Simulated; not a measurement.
# Ba2Au4S4, LDA: a self-consistent calculation at fixed positions

Program: an electronic-structure code (development build), plane waves with its own PAW datasets. The cell matches entry 4345844 of the Crystallography Open Database, at 1.022 times its volume per atom.

## Input

Lengths are in Å, energies in eV and positions fractional. Keys for the starting density, mixing and convergence are left out.

```yaml
crystal:
  lattice:
    - [0.0, 6.437139, 0.0]
    - [6.437139, 0.0, 0.0]
    - [3.21857, 3.21857, -6.441048]
  atoms:
    - { symbol: Ba, position: [0.375, 0.625, 0.75] }
    - { symbol: Ba, position: [0.625, 0.375, 0.25] }
    - { symbol: Au, position: [0.0, 0.5, 0.5] }
    - { symbol: Au, position: [0.5, 0.0, 0.0] }
    - { symbol: Au, position: [0.0, 0.0, 0.5] }
    - { symbol: Au, position: [0.0, 0.0, 0.0] }
    - { symbol: S, position: [0.1303, 0.3803, 0.2394] }
    - { symbol: S, position: [0.3803, 0.1303, 0.7394] }
    - { symbol: S, position: [0.8697, 0.6197, 0.7606] }
    - { symbol: S, position: [0.6197, 0.8697, 0.2606] }
kpoints:
  mp_grid: { grid: [3, 3, 3], shift: [0.0, 0.0, 0.5] }
magnetization:
  spin_polarized: false
scf:
  occupations: { method: methfessel_paxton, width: 0.0987 }
  lower_state_search: "off"
hamiltonian:
  pseudopotentials: { kind: paw }
  xc: lda
basis:
  ecutwfc: 420
```

## Result

- Free energy: -66505.9734 eV per cell, -6650.5973 eV per atom (its zero depends on the PAW datasets)
- Energy extrapolated to zero smearing: -66505.9734 eV per cell
- Valence electrons: 120
- k-points at the start of the run: 6
- Spin: not polarised

Electrons near each atom are the smooth valence density's integral over a sphere (radii in Å: Ba 1.40, Au 1.40, S 1.32). The spheres may overlap, only waves up to 11 Å⁻¹ are summed, and the values aren't ionic charges.

| Atom | Electrons |
|---|---|
| Ba 1 | 7.33 |
| Ba 2 | 7.33 |
| Au 3 | 17.90 |
| Au 4 | 17.90 |
| Au 5 | 17.90 |
| Au 6 | 17.90 |
| S 7 | 5.46 |
| S 8 | 5.46 |
| S 9 | 5.46 |
| S 10 | 5.46 |

Long-wave Fourier components of the smooth valence density, as its integral over the cell times exp(-iG·r), in electrons:

| h k l | d, Å | Re | Im |
|---|---|---|---|
| 0 1 0 | 5.758 | 22.6 | 0.00 |
| 0 1 1 | 5.758 | 22.6 | 0.00 |
| 1 0 0 | 5.758 | 22.6 | 0.00 |
| 1 0 1 | 5.758 | -22.6 | 0.00 |
| 1 1 0 | 3.717 | -4.49 | 0.00 |
| 1 1 2 | 3.717 | 4.49 | 0.00 |
| 1 -1 1 | 3.717 | 4.49 | 0.00 |
| 1 -1 -1 | 3.717 | -4.49 | 0.00 |
| 0 1 2 | 3.572 | 32.0 | 0.00 |
| 0 1 -1 | 3.572 | 32.0 | 0.00 |
| 1 0 2 | 3.572 | 32.0 | 0.00 |
| 1 0 -1 | 3.572 | -32.0 | 0.00 |
| 0 0 2 | 3.220 | 30.1 | 0.00 |
| 0 2 1 | 3.219 | 19.3 | 0.00 |

This state isn't known to be the ground state.
